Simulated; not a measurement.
# SbFe2Ce3O6, PBE: a self-consistent calculation at fixed positions

Program: an electronic-structure code (development build), plane waves with its own PAW datasets. The cell is a known structure type with other elements put in, then strained and with its atoms displaced. It was generated, and needn't be a real material.

## Input

Lengths are in Å, energies in eV and positions fractional. Keys for the starting density, mixing and convergence are left out.

```yaml
crystal:
  lattice:
    - [2.861062, 4.931294, -0.08554]
    - [2.847553, -4.923488, 0.052204]
    - [1.942307, 0.082892, -5.700575]
  atoms:
    - { symbol: Sb, position: [0.005128, 0.032743, 0.981174] }
    - { symbol: Fe, position: [0.665942, 0.336203, 0.996246] }
    - { symbol: Fe, position: [0.327938, 0.642322, 0.003639] }
    - { symbol: Ce, position: [0.48552, 0.499823, 0.481589] }
    - { symbol: Ce, position: [0.832153, 0.142265, 0.513113] }
    - { symbol: Ce, position: [0.152768, 0.838677, 0.523852] }
    - { symbol: O, position: [0.57357, 0.931265, 0.222252] }
    - { symbol: O, position: [0.096153, 0.412548, 0.798541] }
    - { symbol: O, position: [0.374616, 0.069173, 0.810581] }
    - { symbol: O, position: [0.917618, 0.616941, 0.218504] }
    - { symbol: O, position: [0.744869, 0.76398, 0.803361] }
    - { symbol: O, position: [0.272976, 0.267429, 0.172633] }
kpoints:
  mp_grid: { grid: [4, 4, 3], shift: [0.0, 0.5, 0.0] }
magnetization:
  spin_polarized: false
scf:
  occupations: { method: fermi_dirac }
  lower_state_search: "off"
hamiltonian:
  pseudopotentials: { kind: paw }
  xc: pbe
basis:
  ecutwfc: 420
```

## Result

- Free energy: -38576.6663 eV per cell, -3214.7222 eV per atom (its zero depends on the PAW datasets)
- Energy extrapolated to zero smearing: -38576.2606 eV per cell
- Valence electrons: 119
- k-points at the start of the run: 24
- Spin: not polarised

Electrons near each atom are the smooth valence density's integral over a sphere (radii in Å: Sb 1.40, Fe 1.40, Ce 1.40, O 0.95). The spheres may overlap, only waves up to 11 Å⁻¹ are summed, and the values aren't ionic charges.

| Atom | Electrons |
|---|---|
| Sb 1 | 13.47 |
| Fe 2 | 15.38 |
| Fe 3 | 15.51 |
| Ce 4 | 9.58 |
| Ce 5 | 9.57 |
| Ce 6 | 9.57 |
| O 7 | 5.62 |
| O 8 | 5.71 |
| O 9 | 5.67 |
| O 10 | 5.60 |
| O 11 | 5.70 |
| O 12 | 5.68 |

Long-wave Fourier components of the smooth valence density, as its integral over the cell times exp(-iG·r), in electrons:

| h k l | d, Å | Re | Im |
|---|---|---|---|
| 0 0 1 | 5.688 | 24.6 | 2.34 |
| 1 -1 0 | 4.926 | 3.13 | 2.84 |
| 0 1 0 | 4.744 | -1.95 | -2.08 |
| 1 0 0 | 4.717 | -1.64 | -2.68 |
| 1 0 1 | 4.325 | -1.49 | 2.03 |
| 0 1 1 | 4.265 | -4.13 | -1.64 |
| 1 -1 1 | 3.776 | -1.48 | 2.37 |
| 1 -1 -1 | 3.673 | -0.02 | -0.20 |
| 0 1 -1 | 3.232 | -6.08 | -6.82 |
| 1 0 -1 | 3.190 | -4.31 | -5.51 |
| 0 0 2 | 2.844 | 22.3 | 2.33 |
| 1 0 2 | 2.842 | -4.79 | -0.99 |
| 1 1 1 | 2.821 | 13.4 | 0.67 |
| 1 -2 0 | 2.813 | 15.1 | 0.47 |

This state isn't known to be the ground state.
